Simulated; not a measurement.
# Co2Nd4, a composed functional: a self-consistent calculation at fixed positions

Program: an electronic-structure code (development build), plane waves with its own PAW datasets. The cell is a known structure type with other elements put in, at an estimated volume. It was generated, and needn't be a real material.

## Input

Lengths are in Å, energies in eV and positions fractional. Keys for the starting density, mixing and convergence are left out.

```yaml
crystal:
  lattice:
    - [3.622979, 0.0, 0.0]
    - [-1.811489, 1.045866, 5.948902]
    - [3.622978, -6.275194, 0.0]
  atoms:
    - { symbol: Co, position: [0.0, 0.0, 0.0], spin: 3.0 }
    - { symbol: Co, position: [0.0, 0.0, 0.5], spin: 3.0 }
    - { symbol: Nd, position: [0.255, 0.765, 0.1275], spin: 3.0 }
    - { symbol: Nd, position: [0.255, 0.765, 0.6275], spin: 3.0 }
    - { symbol: Nd, position: [0.745, 0.235, 0.3725], spin: 3.0 }
    - { symbol: Nd, position: [0.745, 0.235, 0.8725], spin: 3.0 }
kpoints:
  mp_grid: { grid: [6, 3, 3], shift: [0.5, 0.5, 0.0] }
magnetization:
  spin_polarized: true
scf:
  occupations: { method: fermi_dirac }
hamiltonian:
  pseudopotentials: { kind: paw }
  xc:
    exchange: { pbe: { weight: 1.0, kappa: 1.088, mu: 0.2338 } }
    correlation: { pbe: { weight: 1.0, beta: 0.0774 } }
basis:
  ecutwfc: 420
```

## Result

- Free energy: -39652.5290 eV per cell, -6608.7548 eV per atom (its zero depends on the PAW datasets)
- Energy extrapolated to zero smearing: -39652.2916 eV per cell
- Valence electrons: 90
- k-points at the start of the run: 27 (the crystal's symmetry wasn't imposed)
- Spin: collinear
- Total spin moment of the cell: about 14.0 μB

Electrons near each atom are the smooth valence density's integral over a sphere (radii in Å: Co 1.39, Nd 1.40). The spheres may overlap, only waves up to 11 Å⁻¹ are summed, and the values aren't ionic charges. The spin moments are the program's own, from other spheres that don't overlap.

| Atom | Electrons | Spin moment, μB |
|---|---|---|
| Co 1 | 17.37 | -0.32 |
| Co 2 | 17.37 | -0.32 |
| Nd 3 | 11.93 | 3.12 |
| Nd 4 | 11.93 | 3.12 |
| Nd 5 | 11.93 | 3.12 |
| Nd 6 | 11.93 | 3.12 |

Long-wave Fourier components of the smooth valence density, as its integral over the cell times exp(-iG·r), in electrons:

| h k l | d, Å | Re | Im |
|---|---|---|---|
| 0 1 0 | 5.949 | 35.8 | 0.00 |
| 0 0 2 | 3.090 | 24.9 | 0.00 |
| 1 0 0 | 3.090 | 24.9 | 0.00 |
| 1 -1 2 | 3.090 | 24.9 | 0.00 |
| 0 2 0 | 2.974 | -0.45 | 0.00 |
| 0 1 -2 | 2.960 | -0.60 | 0.00 |
| 1 -1 0 | 2.960 | -0.60 | 0.00 |
| 1 0 2 | 2.960 | -0.60 | 0.00 |
| 0 1 2 | 2.567 | 44.1 | 0.00 |
| 1 1 0 | 2.567 | 44.1 | 0.00 |
| 1 -2 2 | 2.567 | 44.1 | 0.00 |
| 0 2 -2 | 2.357 | 18.9 | 0.00 |
| 1 -2 0 | 2.357 | 18.9 | 0.00 |
| 1 1 2 | 2.357 | 18.9 | 0.00 |

This state isn't known to be the ground state. An open f shell has many self-consistent states, and a run often ends in a higher one.
